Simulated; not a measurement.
# Ni2Cl4, PBE: a self-consistent calculation at fixed positions

Program: an electronic-structure code (development build), plane waves with its own PAW datasets. The cell is a known structure type with other elements put in, at an estimated volume. It was generated, and needn't be a real material.

## Input

Lengths are in Å, energies in eV and positions fractional. Keys for the starting density, mixing and convergence are left out.

```yaml
crystal:
  lattice:
    - [3.746427, 0.0, 0.0]
    - [0.0, 3.284269, 0.0]
    - [0.0, 0.0, 10.816455]
  atoms:
    - { symbol: Ni, position: [0.0, 0.5, 0.0], spin: 2, spin_axis: [-0.56637, 0.82361, 0.02977] }
    - { symbol: Ni, position: [0.5, 0.0, 0.5], spin: 2, spin_axis: [-0.28149, -0.95364, 0.1065] }
    - { symbol: Cl, position: [0.173, 0.0, 0.132] }
    - { symbol: Cl, position: [0.327, 0.5, 0.632] }
    - { symbol: Cl, position: [0.673, 0.5, 0.368] }
    - { symbol: Cl, position: [0.827, 0.0, 0.868] }
kpoints:
  mp_grid: { grid: [5, 6, 2], shift: [0.0, 0.0, 0.0] }
magnetization:
  noncollinear: true
  spin_orbit: false
scf:
  occupations: { method: fermi_dirac, width: 0.0129 }
hamiltonian:
  pseudopotentials: { kind: paw }
  xc: pbe
basis:
  ecutwfc: 420
```

## Result

- Free energy: -16000.1736 eV per cell, -2666.6956 eV per atom (its zero depends on the PAW datasets)
- Energy extrapolated to zero smearing: -16000.1736 eV per cell
- Valence electrons: 64
- k-points at the start of the run: 60 (the crystal's symmetry wasn't imposed)
- Spin: spinor wavefunctions, with every site's spin moment under 0.01 μB

Electrons near each atom are the smooth valence density's integral over a sphere (radii in Å: Ni 1.38, Cl 1.28). The spheres may overlap, only waves up to 11 Å⁻¹ are summed, and the values aren't ionic charges.

| Atom | Electrons |
|---|---|
| Ni 1 | 17.54 |
| Ni 2 | 17.54 |
| Cl 3 | 6.20 |
| Cl 4 | 6.20 |
| Cl 5 | 6.20 |
| Cl 6 | 6.20 |

Long-wave Fourier components of the smooth valence density, as the integral over the cell of the density times exp(-iG·r), in electrons:

| h k l | d, Å | Re | Im |
|---|---|---|---|
| 0 0 2 | 5.408 | 30.4 | 0.00 |
| 1 0 1 | 3.540 | 34.2 | 0.00 |
| 1 0 -1 | 3.540 | 34.2 | 0.00 |
| 0 1 1 | 3.143 | -17.5 | 0.00 |
| 0 1 -1 | 3.143 | -17.5 | 0.00 |
| 1 0 2 | 3.080 | -12.5 | 0.00 |
| 1 0 -2 | 3.080 | 12.5 | 0.00 |
| 0 0 4 | 2.704 | 14.0 | 0.00 |
| 1 0 3 | 2.598 | 21.1 | 0.00 |
| 1 0 -3 | 2.598 | 21.1 | 0.00 |
| 1 1 0 | 2.470 | -19.8 | 0.00 |
| 1 -1 0 | 2.470 | -19.8 | 0.00 |
| 0 1 3 | 2.428 | -31.8 | 0.00 |
| 0 1 -3 | 2.428 | -31.8 | 0.00 |

This state isn't known to be the ground state.
